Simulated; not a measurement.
# C2SiH8, r2SCAN: a self-consistent calculation at fixed positions

Program: an electronic-structure code (development build), plane waves with its own PAW datasets. The system is an isolated atom, molecule or cluster in a periodic box.

## Input

Lengths are in Å, energies in eV and positions fractional. Keys for the starting density, mixing and convergence are left out.

```yaml
crystal:
  lattice:
    - [15.00939, 0.0, 0.0]
    - [0.0, 16.302376, 0.0]
    - [0.0, 0.0, 15.158235]
  atoms:
    - { symbol: C, position: [0.550607215, 0.432237277, 0.454417586] }
    - { symbol: Si, position: [0.45196881, 0.495262094, 0.49067881] }
    - { symbol: C, position: [0.489503418, 0.593603882, 0.545177381] }
    - { symbol: H, position: [0.574589711, 0.452894462, 0.39557397] }
    - { symbol: H, position: [0.600503227, 0.43005375, 0.504605447] }
    - { symbol: H, position: [0.529945902, 0.367811603, 0.448105354] }
    - { symbol: H, position: [0.402233943, 0.446962715, 0.55030439] }
    - { symbol: H, position: [0.399496773, 0.512747376, 0.413459388] }
    - { symbol: H, position: [0.434144563, 0.632188397, 0.552484054] }
    - { symbol: H, position: [0.526306548, 0.580420518, 0.60442603] }
    - { symbol: H, position: [0.541532452, 0.619777857, 0.497703866] }
kpoints:
  mp_grid: { grid: [1, 1, 1], shift: [0.0, 0.0, 0.0] }
magnetization:
  spin_polarized: false
scf:
  occupations: { method: fixed }
  lower_state_search: "off"
hamiltonian:
  pseudopotentials: { kind: paw }
  xc: r2scan
basis:
  ecutwfc: 500
```

## Result

- Free energy: -1271.4896 eV per cell, -115.5900 eV per atom (its zero depends on the PAW datasets)
- Valence electrons: 20
- k-points at the start of the run: 1
- Spin: not polarised

Electrons near each atom are the smooth valence density's integral over a sphere (radii in Å: C 1.06, Si 1.40, H 0.66). The spheres may overlap, only waves up to 11 Å⁻¹ are summed, and the values aren't ionic charges.

| Atom | Electrons |
|---|---|
| C 1 | 4.62 |
| Si 2 | 4.36 |
| C 3 | 4.52 |
| H 4 | 0.96 |
| H 5 | 0.90 |
| H 6 | 0.86 |
| H 7 | 0.78 |
| H 8 | 0.77 |
| H 9 | 0.92 |
| H 10 | 0.89 |
| H 11 | 0.81 |

Long-wave Fourier components of the smooth valence density, as its integral over the cell times exp(-iG·r), in electrons:

| h k l | d, Å | Re | Im |
|---|---|---|---|
| 0 1 0 | 16.302 | -17.3 | 0.62 |
| 0 0 1 | 15.158 | -18.5 | -0.43 |
| 1 0 0 | 15.009 | -18.3 | -0.13 |
| 0 1 1 | 11.101 | 14.2 | 0.01 |
| 0 1 -1 | 11.101 | 17.8 | -1.13 |
| 1 1 0 | 11.042 | 16.8 | -0.56 |
| 1 -1 0 | 11.042 | 14.8 | 1.02 |
| 1 0 1 | 10.665 | 17.5 | 0.39 |
| 1 0 -1 | 10.665 | 16.4 | -0.15 |
| 1 1 1 | 8.925 | -14.3 | -0.17 |
| 1 1 -1 | 8.925 | -16.8 | 1.17 |
| 1 -1 1 | 8.925 | -15.9 | -1.07 |
| 1 -1 -1 | 8.925 | -11.5 | -0.78 |
| 0 2 0 | 8.151 | 10.7 | -0.43 |

This state isn't known to be the ground state.
